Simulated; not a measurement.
# Na3F3O3Mo, a composed functional: a self-consistent calculation at fixed positions

Program: an electronic-structure code (development build), plane waves with its own PAW datasets. The cell is strained, with displaced atoms. It was generated, and needn't be a real material.

## Input

Lengths are in Å, energies in eV and positions fractional. Keys for the starting density, mixing and convergence are left out.

```yaml
crystal:
  lattice:
    - [0.07709, -3.174385, 4.68381]
    - [2.592845, -1.631516, -4.592498]
    - [5.735692, -0.002168, 0.095827]
  atoms:
    - { symbol: Na, position: [0.234945, 0.462913, 0.291592] }
    - { symbol: F, position: [0.825991, 0.966432, 0.660081] }
    - { symbol: F, position: [0.344645, 0.164785, 0.694556] }
    - { symbol: F, position: [0.123345, 0.474646, 0.695651] }
    - { symbol: O, position: [0.277364, 0.180648, 0.15111] }
    - { symbol: O, position: [0.69844, 0.979478, 0.127511] }
    - { symbol: O, position: [0.90588, 0.572455, 0.187275] }
    - { symbol: Mo, position: [0.983222, 0.993252, 0.969226] }
    - { symbol: Na, position: [0.738729, 0.445138, 0.820907] }
    - { symbol: Na, position: [0.513045, 0.006033, 0.493] }
kpoints:
  mp_grid: { grid: [2, 3, 2], shift: [0, 0, 0] }
magnetization:
  spin_polarized: false
scf:
  occupations: { method: fermi_dirac }
hamiltonian:
  pseudopotentials: { kind: paw }
  xc:
    exchange: pbe
    correlation: pbe
    exx: { coeff: 0.18, omega: 0.151 }
basis:
  ecutwfc: 420
```

## Result

The hybrid ran on the mesh above. Its free energy and density were then corrected to a 4×5×4 mesh, by adding the change that a PBE run showed between the two meshes.

- Free energy: -13549.7892 eV per cell, -1354.9789 eV per atom (its zero depends on the PAW datasets)
- Valence electrons: 80
- k-points at the start of the run: 8
- Spin: not polarised

Electrons near each atom are the smooth valence density's integral over a sphere (radii in Å: Na 1.40, F 0.96, O 0.95, Mo 1.40). The spheres may overlap, only waves up to 11 Å⁻¹ are summed, and the values aren't ionic charges.

| Atom | Electrons |
|---|---|
| Na 1 | 8.50 |
| F 2 | 6.77 |
| F 3 | 6.78 |
| F 4 | 6.79 |
| O 5 | 5.58 |
| O 6 | 5.74 |
| O 7 | 5.67 |
| Mo 8 | 13.43 |
| Na 9 | 8.46 |
| Na 10 | 8.54 |

Long-wave Fourier components of the smooth valence density, as its integral over the cell times exp(-iG·r), in electrons:

| h k l | d, Å | Re | Im |
|---|---|---|---|
| 0 0 1 | 4.792 | 5.13 | 5.16 |
| 1 -1 0 | 4.651 | 5.25 | 2.95 |
| 1 0 0 | 4.548 | 8.37 | 0.30 |
| 0 1 1 | 4.490 | 6.08 | 3.42 |
| 1 0 1 | 4.075 | 6.69 | 9.44 |
| 1 -1 -1 | 3.970 | 7.47 | -8.16 |
| 0 1 0 | 3.951 | 8.27 | -10.9 |
| 1 -1 1 | 2.935 | 18.3 | -5.45 |
| 0 1 2 | 2.860 | 22.4 | -4.92 |
| 1 0 -1 | 2.845 | 18.3 | 4.56 |
| 2 -1 0 | 2.828 | 13.0 | 0.26 |
| 1 -2 -1 | 2.758 | 12.3 | -5.14 |
| 1 1 1 | 2.748 | 16.7 | 0.71 |
| 1 0 2 | 2.506 | -5.58 | 4.80 |

This state isn't known to be the ground state.
